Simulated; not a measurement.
# O6La2Si, a composed functional: a self-consistent calculation at fixed positions

Program: an electronic-structure code (development build), plane waves with its own PAW datasets. The cell is a known structure type with other elements put in, at an estimated volume. It was generated, and needn't be a real material.

## Input

Lengths are in Å, energies in eV and positions fractional. Keys for the starting density, mixing and convergence are left out.

```yaml
crystal:
  lattice:
    - [0.0, 4.107936, 0.0]
    - [4.107936, 0.0, 0.0]
    - [2.053968, 2.053968, -8.032025]
  atoms:
    - { symbol: O, position: [0.31, 0.31, 0.88] }
    - { symbol: O, position: [0.69, 0.19, 0.12] }
    - { symbol: O, position: [0.81, 0.81, 0.88] }
    - { symbol: O, position: [0.19, 0.69, 0.12] }
    - { symbol: O, position: [0.75, 0.25, 0.5] }
    - { symbol: O, position: [0.25, 0.75, 0.5] }
    - { symbol: La, position: [0.174, 0.174, 0.652] }
    - { symbol: La, position: [0.826, 0.826, 0.348] }
    - { symbol: Si, position: [0.5, 0.5, 0.0] }
kpoints:
  mp_grid: { grid: [3, 3, 1], shift: [0, 0, 0] }
magnetization:
  spin_polarized: false
scf:
  occupations: { method: fermi_dirac }
hamiltonian:
  pseudopotentials: { kind: paw }
  xc:
    exchange: pbe
    correlation: pbe
    exx: { coeff: 0.497, omega: 0.252 }
basis:
  ecutwfc: 420
```

## Result

The hybrid ran on the mesh above. Its free energy and density were then corrected to a 5×5×3 mesh, by adding the change that a PBE run showed between the two meshes.

- Free energy: -16561.5606 eV per cell, -1840.1734 eV per atom (its zero depends on the PAW datasets)
- Valence electrons: 62
- k-points at the start of the run: 4
- Spin: not polarised

Electrons near each atom are the smooth valence density's integral over a sphere (radii in Å: O 0.95, La 1.40, Si 1.40). The spheres may overlap, only waves up to 11 Å⁻¹ are summed, and the values aren't ionic charges.

| Atom | Electrons |
|---|---|
| O 1 | 5.65 |
| O 2 | 5.65 |
| O 3 | 5.65 |
| O 4 | 5.65 |
| O 5 | 5.77 |
| O 6 | 5.77 |
| La 7 | 8.24 |
| La 8 | 8.24 |
| Si 9 | 5.42 |

Long-wave Fourier components of the smooth valence density, as its integral over the cell times exp(-iG·r), in electrons:

| h k l | d, Å | Re | Im |
|---|---|---|---|
| 0 0 1 | 8.032 | -2.25 | 0.00 |
| 0 0 2 | 4.016 | 9.79 | 0.00 |
| 0 1 0 | 3.980 | 3.84 | 0.00 |
| 0 1 1 | 3.980 | 3.84 | 0.00 |
| 1 0 0 | 3.980 | 3.84 | 0.00 |
| 1 0 1 | 3.980 | 3.84 | 0.00 |
| 0 1 2 | 3.259 | -10.1 | 0.00 |
| 0 1 -1 | 3.259 | -10.1 | 0.00 |
| 1 0 2 | 3.259 | -10.1 | 0.00 |
| 1 0 -1 | 3.259 | -10.1 | 0.00 |
| 1 1 1 | 2.905 | -0.57 | 0.00 |
| 1 -1 0 | 2.905 | -0.58 | 0.00 |
| 1 1 0 | 2.732 | 5.42 | 11.7 |
| 1 1 2 | 2.732 | 5.42 | -11.7 |

This state isn't known to be the ground state.
